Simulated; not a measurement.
# Gd2Al2, PBE: a self-consistent calculation at fixed positions

Program: an electronic-structure code (development build), plane waves with its own PAW datasets. The cell is a known structure type with other elements put in, at an estimated volume. It was generated, and needn't be a real material.

## Input

Lengths are in Å, energies in eV and positions fractional. Keys for the starting density, mixing and convergence are left out.

```yaml
crystal:
  lattice:
    - [2.60388279, 5.20776557, 2.60388279]
    - [2.60388279, 0.0, 2.60388279]
    - [-2.60388279, 0.0, 2.60388279]
  atoms:
    - { symbol: Gd, position: [0.0, 0.0, 0.0], spin: 7.0 }
    - { symbol: Gd, position: [0.5, 0.0, 0.5], spin: -7.0 }
    - { symbol: Al, position: [0.0, 0.5, 0.5], spin: 0.0 }
    - { symbol: Al, position: [0.5, 0.5, 0.0], spin: 0.0 }
kpoints:
  mp_grid: { grid: [4, 6, 5], shift: [0.0, 0.5, 0.5] }
magnetization:
  spin_polarized: true
scf:
  occupations: { method: cold, width: 0.0245 }
hamiltonian:
  pseudopotentials: { kind: paw }
  xc: pbe
basis:
  ecutwfc: 420
```

## Result

- Free energy: -19734.6801 eV per cell, -4933.6700 eV per atom (its zero depends on the PAW datasets)
- Energy extrapolated to zero smearing: -19734.6804 eV per cell
- Valence electrons: 42
- k-points at the start of the run: 36
- Spin: collinear
- Total spin moment of the cell: about 0.0 μB

Electrons near each atom are the smooth valence density's integral over a sphere (radii in Å: Gd 1.40, Al 1.40). The spheres may overlap, only waves up to 11 Å⁻¹ are summed, and the values aren't ionic charges. The spin moments are the program's own, from other spheres that don't overlap.

| Atom | Electrons | Spin moment, μB |
|---|---|---|
| Gd 1 | 16.28 | 7.11 |
| Gd 2 | 16.28 | -7.11 |
| Al 3 | 2.65 | 0.09 |
| Al 4 | 2.65 | -0.09 |

Long-wave Fourier components of the smooth valence density, as its integral over the cell times exp(-iG·r), in electrons:

| h k l | d, Å | Re | Im |
|---|---|---|---|
| 2 1 0 | 3.007 | 19.9 | 0.00 |
| 0 1 0 | 3.007 | 19.8 | 0.00 |
| 1 0 1 | 3.007 | 19.8 | 0.00 |
| 1 0 -1 | 3.007 | 19.8 | 0.00 |
| 1 1 1 | 2.604 | 18.4 | 0.00 |
| 1 1 -1 | 2.604 | 18.4 | 0.00 |
| 2 0 0 | 2.604 | 18.4 | 0.00 |
| 0 0 2 | 1.841 | 10.9 | 0.00 |
| 2 2 0 | 1.841 | 10.9 | 0.00 |
| 3 1 1 | 1.841 | 11.0 | 0.00 |
| 3 1 -1 | 1.841 | 11.0 | 0.00 |
| 1 -1 1 | 1.841 | 11.0 | 0.00 |
| 1 -1 -1 | 1.841 | 11.0 | 0.00 |
| 0 1 2 | 1.570 | 8.30 | 0.00 |

This state isn't known to be the ground state.
